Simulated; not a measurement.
# Co3Si2Ce, a composed functional: a self-consistent calculation at fixed positions

Program: an electronic-structure code (development build), plane waves with its own PAW datasets. The cell is a known structure type with other elements put in, then strained and with its atoms displaced. It was generated, and needn't be a real material.

## Input

Lengths are in Å, energies in eV and positions fractional. Keys for the starting density, mixing and convergence are left out.

```yaml
crystal:
  lattice:
    - [2.741539, 4.507532, -0.090895]
    - [-2.808609, 4.546255, -0.192519]
    - [0.061003, -0.098223, 3.207575]
  atoms:
    - { symbol: Co, position: [0.467675, 0.485521, 0.543617] }
    - { symbol: Co, position: [0.521417, 0.002, 0.444298] }
    - { symbol: Co, position: [0.000871, 0.505599, 0.495447] }
    - { symbol: Si, position: [0.326393, 0.285518, 0.961203] }
    - { symbol: Si, position: [0.643061, 0.664281, 0.990358] }
    - { symbol: Ce, position: [0.022502, 0.992515, 0.933345] }
kpoints:
  mp_grid: { grid: [4, 4, 6], shift: [0.5, 0.5, 0.0] }
magnetization:
  spin_polarized: false
scf:
  occupations: { method: fermi_dirac }
  lower_state_search: standard
hamiltonian:
  pseudopotentials: { kind: paw }
  xc: { exchange: r2scan, correlation: pbesol }
basis:
  ecutwfc: 500
```

## Result

- Free energy: -23290.5456 eV per cell, -3881.7576 eV per atom (its zero depends on the PAW datasets)
- Energy extrapolated to zero smearing: -23290.4412 eV per cell
- Valence electrons: 71
- k-points at the start of the run: 48
- Spin: not polarised

Electrons near each atom are the smooth valence density's integral over a sphere (radii in Å: Co 1.39, Si 1.40, Ce 1.40). The spheres may overlap, only waves up to 11 Å⁻¹ are summed, and the values aren't ionic charges.

| Atom | Electrons |
|---|---|
| Co 1 | 17.43 |
| Co 2 | 17.55 |
| Co 3 | 17.25 |
| Si 4 | 4.62 |
| Si 5 | 4.26 |
| Ce 6 | 9.48 |

Long-wave Fourier components of the smooth valence density, as its integral over the cell times exp(-iG·r), in electrons:

| h k l | d, Å | Re | Im |
|---|---|---|---|
| 0 1 0 | 4.755 | -8.81 | -0.95 |
| 1 0 0 | 4.701 | -9.39 | -2.48 |
| 1 1 0 | 4.520 | -10.3 | 5.69 |
| 0 0 1 | 3.201 | -30.8 | 1.21 |
| 1 -1 0 | 2.773 | -6.73 | 1.63 |
| 0 1 -1 | 2.738 | 14.8 | 6.55 |
| 1 1 -1 | 2.692 | 14.8 | -14.9 |
| 1 2 0 | 2.662 | -6.11 | -3.03 |
| 1 0 -1 | 2.647 | 11.2 | -1.51 |
| 1 0 1 | 2.645 | 14.3 | 2.17 |
| 2 1 0 | 2.634 | -6.18 | -8.65 |
| 0 1 1 | 2.580 | 14.7 | -4.79 |
| 1 1 1 | 2.540 | 13.5 | 2.74 |
| 0 2 0 | 2.377 | 34.8 | 1.00 |

This state isn't known to be the ground state.
